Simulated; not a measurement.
# Rh3Cr3As3, PBE: a self-consistent calculation at fixed positions

Program: an electronic-structure code (development build), plane waves with its own PAW datasets. The cell is strained, with displaced atoms. It was generated, and needn't be a real material.

## Input

Lengths are in Å, energies in eV and positions fractional. Keys for the starting density, mixing and convergence are left out.

```yaml
crystal:
  lattice:
    - [6.532564, 0.002143, 0.001144]
    - [-3.264426, 5.655864, -0.001199]
    - [0.000666, -0.000422, 3.803877]
  atoms:
    - { symbol: Rh, position: [0.27672, 0.024734, 0.008443] }
    - { symbol: Rh, position: [0.744571, 0.761986, 0.97881] }
    - { symbol: Rh, position: [0.992269, 0.258838, 0.99921] }
    - { symbol: Cr, position: [0.580423, 0.002555, 0.495529] }
    - { symbol: Cr, position: [0.416428, 0.407649, 0.492742] }
    - { symbol: Cr, position: [0.994196, 0.596574, 0.480347] }
    - { symbol: As, position: [0.997535, 0.011747, 0.476322] }
    - { symbol: As, position: [0.332723, 0.664732, 0.017153] }
    - { symbol: As, position: [0.680887, 0.34444, 0.994471] }
kpoints:
  mp_grid: { grid: [3, 3, 5], shift: [0.0, 0.0, 0.5] }
magnetization:
  spin_polarized: false
scf:
  occupations: { method: fermi_dirac }
  lower_state_search: "off"
hamiltonian:
  pseudopotentials: { kind: paw }
  xc: pbe
basis:
  ecutwfc: 420
```

## Result

- Free energy: -43909.9143 eV per cell, -4878.8794 eV per atom (its zero depends on the PAW datasets)
- Energy extrapolated to zero smearing: -43909.6571 eV per cell
- Valence electrons: 138
- k-points at the start of the run: 23
- Spin: not polarised

Electrons near each atom are the smooth valence density's integral over a sphere (radii in Å: Rh 1.40, Cr 1.40, As 1.40). The spheres may overlap, only waves up to 11 Å⁻¹ are summed, and the values aren't ionic charges.

| Atom | Electrons |
|---|---|
| Rh 1 | 16.38 |
| Rh 2 | 16.40 |
| Rh 3 | 16.49 |
| Cr 4 | 13.10 |
| Cr 5 | 13.08 |
| Cr 6 | 13.08 |
| As 7 | 14.47 |
| As 8 | 14.33 |
| As 9 | 14.46 |

Long-wave Fourier components of the smooth valence density, as its integral over the cell times exp(-iG·r), in electrons:

| h k l | d, Å | Re | Im |
|---|---|---|---|
| 1 0 0 | 5.659 | 3.75 | 1.88 |
| 0 1 0 | 5.657 | 5.86 | -2.80 |
| 1 -1 0 | 5.656 | 4.37 | 0.61 |
| 0 0 1 | 3.804 | 17.2 | -3.60 |
| 1 1 0 | 3.267 | 3.82 | -4.94 |
| 2 -1 0 | 3.266 | 5.73 | 5.72 |
| 1 -2 0 | 3.265 | 10.3 | -2.69 |
| 1 0 1 | 3.157 | -7.01 | -0.89 |
| 1 -1 1 | 3.157 | -4.41 | 3.20 |
| 0 1 -1 | 3.157 | -3.82 | -0.27 |
| 1 0 -1 | 3.157 | -0.22 | 2.34 |
| 0 1 1 | 3.156 | -3.71 | -1.39 |
| 1 -1 -1 | 3.156 | -4.38 | 1.04 |
| 2 0 0 | 2.829 | 7.02 | 5.79 |

This state isn't known to be the ground state.
